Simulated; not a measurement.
# Cu2O4Ga2, r2SCAN +U: a self-consistent calculation at fixed positions

Program: an electronic-structure code (development build), plane waves with its own PAW datasets. The cell is strained, with displaced atoms. It was generated, and needn't be a real material.

## Input

Lengths are in Å, energies in eV and positions fractional. Keys for the starting density, mixing and convergence are left out.

```yaml
crystal:
  lattice:
    - [1.455663, 2.543787, 0.02448]
    - [-1.49464, 2.566291, 0.003382]
    - [0.080166, 0.061124, 11.26329]
  atoms:
    - { symbol: Cu, position: [0.414156, 0.290244, 0.269171] }
    - { symbol: Cu, position: [0.681299, 0.62492, 0.74506] }
    - { symbol: O, position: [0.329091, 0.328488, 0.08912] }
    - { symbol: O, position: [0.649938, 0.752457, 0.590722] }
    - { symbol: O, position: [0.312225, 0.384802, 0.421664] }
    - { symbol: O, position: [0.694686, 0.686517, 0.912191] }
    - { symbol: Ga, position: [0.960633, 0.015612, 0.996126] }
    - { symbol: Ga, position: [0.064893, 0.995934, 0.495331] }
kpoints:
  mp_grid: { grid: [7, 7, 2], shift: [0.0, 0.5, 0.5] }
magnetization:
  spin_polarized: true
scf:
  occupations: { method: methfessel_paxton, width: 0.1261 }
hamiltonian:
  pseudopotentials: { kind: paw }
  xc: r2scan
  hubbard:
    projectors: all-electron-ortho-atomic
    sites:
      - { species: Cu, l: d, u_eff: 6.21 }
      - { species: O, l: p, u_eff: 0.0 }
    v: [{ species: [Cu, O], l: [d, p], v: 0.63, r_cut: 2.085 }]
basis:
  ecutwfc: 500
```

## Result

- Free energy: -23116.1578 eV per cell, -2889.5197 eV per atom (its zero depends on the PAW datasets)
- Energy extrapolated to zero smearing: -23116.1578 eV per cell
- Valence electrons: 88
- k-points at the start of the run: 49
- Spin: collinear, with every site's spin moment under 0.01 μB

Electrons near each atom are the smooth valence density's integral over a sphere (radii in Å: Cu 1.40, O 0.95, Ga 1.40). The spheres may overlap, only waves up to 11 Å⁻¹ are summed, and the values aren't ionic charges.

| Atom | Electrons |
|---|---|
| Cu 1 | 19.02 |
| Cu 2 | 19.07 |
| O 3 | 5.77 |
| O 4 | 5.87 |
| O 5 | 5.99 |
| O 6 | 5.86 |
| Ga 7 | 13.18 |
| Ga 8 | 13.53 |

Long-wave Fourier components of the smooth valence density, as the integral over the cell of the density times exp(-iG·r), in electrons:

| h k l | d, Å | Re | Im |
|---|---|---|---|
| 0 0 1 | 11.262 | -2.91 | 0.44 |
| 0 0 2 | 5.631 | -1.30 | 3.72 |
| 0 0 3 | 3.754 | 6.34 | -1.12 |
| 0 0 4 | 2.816 | 34.3 | -2.23 |
| 0 1 0 | 2.572 | -2.89 | -2.59 |
| 1 1 0 | 2.555 | -2.45 | 0.55 |
| 1 0 0 | 2.538 | -8.76 | 3.82 |
| 0 1 -1 | 2.511 | 29.7 | 3.93 |
| 0 1 1 | 2.503 | -28.9 | -5.09 |
| 1 1 1 | 2.497 | 31.8 | -0.20 |
| 1 1 -1 | 2.486 | -30.4 | 4.60 |
| 1 0 1 | 2.485 | -23.6 | 11.9 |
| 1 0 -1 | 2.466 | 28.5 | 0.94 |
| 0 1 -2 | 2.346 | 21.8 | 4.20 |

This state isn't known to be the ground state.
